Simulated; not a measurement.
# Cd8Ca4P8As, a composed functional: a self-consistent calculation at fixed positions

Program: an electronic-structure code (development build), plane waves with its own PAW datasets. The cell is a crystal's, with a point defect. It was generated, and needn't be a real material.

## Input

Lengths are in Å, energies in eV and positions fractional. Keys for the starting density, mixing and convergence are left out.

```yaml
crystal:
  lattice:
    - [2.165825, 3.781259, -7.240566]
    - [-4.345122, 7.545414, -0.013109]
    - [2.148176, 3.746187, 7.216721]
  atoms:
    - { symbol: Cd, position: [0.346222, 0.191318, 0.975546] }
    - { symbol: Cd, position: [0.308475, 0.684739, 0.953383] }
    - { symbol: Cd, position: [0.844076, 0.214344, 0.495643] }
    - { symbol: Cd, position: [0.849371, 0.623887, 0.53176] }
    - { symbol: Cd, position: [0.157688, 0.308166, 0.562832] }
    - { symbol: Cd, position: [0.112128, 0.86281, 0.47838] }
    - { symbol: Cd, position: [0.69586, 0.317756, 0.022152] }
    - { symbol: Cd, position: [0.693438, 0.832156, 0.992532] }
    - { symbol: Ca, position: [0.004332, 0.990201, 0.99201] }
    - { symbol: Ca, position: [0.039835, 0.429817, 0.05218] }
    - { symbol: Ca, position: [0.543096, 0.967925, 0.529623] }
    - { symbol: Ca, position: [0.492173, 0.485299, 0.460848] }
    - { symbol: P, position: [0.064158, 0.180791, 0.298189] }
    - { symbol: P, position: [0.071863, 0.637476, 0.337865] }
    - { symbol: P, position: [0.507233, 0.183223, 0.758954] }
    - { symbol: P, position: [0.499651, 0.648154, 0.719966] }
    - { symbol: P, position: [0.491799, 0.32594, 0.217001] }
    - { symbol: P, position: [0.401867, 0.875429, 0.177252] }
    - { symbol: P, position: [0.929371, 0.31174, 0.704305] }
    - { symbol: P, position: [0.962328, 0.819313, 0.673482] }
    - { symbol: As, position: [0.299431, 0.010624, 0.798213] }
kpoints:
  mp_grid: { grid: [3, 3, 3], shift: [0.5, 0.5, 0.0] }
magnetization:
  spin_polarized: false
scf:
  occupations: { method: fermi_dirac }
  lower_state_search: "off"
hamiltonian:
  pseudopotentials: { kind: paw }
  xc: { exchange: r2scan, correlation: pbesol }
total_charge: -2
basis:
  ecutwfc: 500
```

## Result

- Free energy: -84463.0821 eV per cell, -4022.0515 eV per atom (its zero depends on the PAW datasets)
- Energy extrapolated to zero smearing: -84462.9970 eV per cell
- Valence electrons: 257
- k-points at the start of the run: 14
- Spin: not polarised

Electrons near each atom are the smooth valence density's integral over a sphere (radii in Å: Cd 1.40, Ca 1.40, P 1.39, As 1.40). The spheres may overlap, only waves up to 11 Å⁻¹ are summed, and the values aren't ionic charges.

| Atom | Electrons |
|---|---|
| Cd 1 | 18.99 |
| Cd 2 | 18.81 |
| Cd 3 | 19.21 |
| Cd 4 | 18.84 |
| Cd 5 | 19.18 |
| Cd 6 | 18.88 |
| Cd 7 | 18.77 |
| Cd 8 | 18.77 |
| Ca 9 | 8.47 |
| Ca 10 | 8.51 |
| Ca 11 | 8.40 |
| Ca 12 | 8.51 |
| P 13 | 4.73 |
| P 14 | 4.50 |
| P 15 | 4.74 |
| P 16 | 4.47 |
| P 17 | 4.66 |
| P 18 | 4.54 |
| P 19 | 5.25 |
| P 20 | 4.75 |
| As 21 | 14.53 |

Long-wave Fourier components of the smooth valence density, as its integral over the cell times exp(-iG·r), in electrons:

| h k l | d, Å | Re | Im |
|---|---|---|---|
| 0 1 0 | 7.522 | 11.2 | -14.4 |
| 1 0 -1 | 7.229 | -62.7 | -3.78 |
| 1 1 0 | 6.696 | -2.84 | -16.6 |
| 0 1 1 | 6.670 | 9.65 | 12.4 |
| 1 0 0 | 6.666 | 10.5 | -11.5 |
| 0 0 1 | 6.641 | 0.34 | 25.0 |
| 1 1 -1 | 5.213 | -13.6 | 24.5 |
| 1 -1 -1 | 5.211 | -8.70 | 1.08 |
| 1 1 1 | 4.338 | 9.08 | -8.52 |
| 1 2 0 | 4.172 | -15.0 | -1.29 |
| 0 2 1 | 4.165 | 2.08 | 4.69 |
| 1 -1 0 | 4.150 | -5.06 | -14.9 |
| 0 1 -1 | 4.145 | 11.0 | -9.96 |
| 2 1 -1 | 4.069 | -2.05 | 10.3 |

This state isn't known to be the ground state.
